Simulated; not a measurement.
# Ni2ZrCl6, PBE: a self-consistent calculation at fixed positions

Program: an electronic-structure code (development build), plane waves with its own PAW datasets. The cell is a known structure type with other elements put in, at an estimated volume. It was generated, and needn't be a real material.

## Input

Lengths are in Å, energies in eV and positions fractional. Keys for the starting density, mixing and convergence are left out.

```yaml
crystal:
  lattice:
    - [0.0, 4.982768, 4.982768]
    - [4.982768, 0.0, 4.982768]
    - [4.982768, 4.982768, 0.0]
  atoms:
    - { symbol: Ni, position: [0.25, 0.25, 0.25] }
    - { symbol: Ni, position: [0.75, 0.75, 0.75] }
    - { symbol: Zr, position: [0.5, 0.5, 0.5] }
    - { symbol: Cl, position: [0.2893, 0.7107, 0.2893] }
    - { symbol: Cl, position: [0.2893, 0.7107, 0.7107] }
    - { symbol: Cl, position: [0.7107, 0.2893, 0.7107] }
    - { symbol: Cl, position: [0.7107, 0.2893, 0.2893] }
    - { symbol: Cl, position: [0.2893, 0.2893, 0.7107] }
    - { symbol: Cl, position: [0.7107, 0.7107, 0.2893] }
kpoints:
  mp_grid: { grid: [3, 3, 3], shift: [0.0, 0.0, 0.0] }
magnetization:
  spin_polarized: false
scf:
  occupations: { method: cold, width: 0.097 }
  lower_state_search: "off"
hamiltonian:
  pseudopotentials: { kind: paw }
  xc: pbe
basis:
  ecutwfc: 420
```

## Result

- Free energy: -22334.2861 eV per cell, -2481.5873 eV per atom (its zero depends on the PAW datasets)
- Energy extrapolated to zero smearing: -22334.3025 eV per cell
- Valence electrons: 90
- k-points at the start of the run: 4
- Spin: not polarised

Electrons near each atom are the smooth valence density's integral over a sphere (radii in Å: Ni 1.38, Zr 1.40, Cl 1.28). The spheres may overlap, only waves up to 11 Å⁻¹ are summed, and the values aren't ionic charges.

| Atom | Electrons |
|---|---|
| Ni 1 | 16.62 |
| Ni 2 | 16.62 |
| Zr 3 | 12.13 |
| Cl 4 | 6.48 |
| Cl 5 | 6.48 |
| Cl 6 | 6.48 |
| Cl 7 | 6.48 |
| Cl 8 | 6.48 |
| Cl 9 | 6.48 |

Long-wave Fourier components of the smooth valence density, as its integral over the cell times exp(-iG·r), in electrons:

| h k l | d, Å | Re | Im |
|---|---|---|---|
| 0 0 1 | 5.754 | -18.1 | 0.00 |
| 0 1 0 | 5.754 | -18.1 | 0.00 |
| 1 0 0 | 5.754 | -18.1 | 0.00 |
| 1 1 1 | 5.754 | -18.1 | 0.00 |
| 0 1 1 | 4.983 | -10.3 | 0.00 |
| 1 0 1 | 4.983 | -10.3 | 0.00 |
| 1 1 0 | 4.983 | -10.3 | 0.00 |
| 0 1 -1 | 3.523 | 29.4 | 0.00 |
| 1 0 -1 | 3.523 | 29.4 | 0.00 |
| 1 1 2 | 3.523 | 29.4 | 0.00 |
| 1 2 1 | 3.523 | 29.4 | 0.00 |
| 1 -1 0 | 3.523 | 29.4 | 0.00 |
| 2 1 1 | 3.523 | 29.4 | 0.00 |
| 0 1 2 | 3.005 | -4.68 | 0.00 |

This state isn't known to be the ground state.
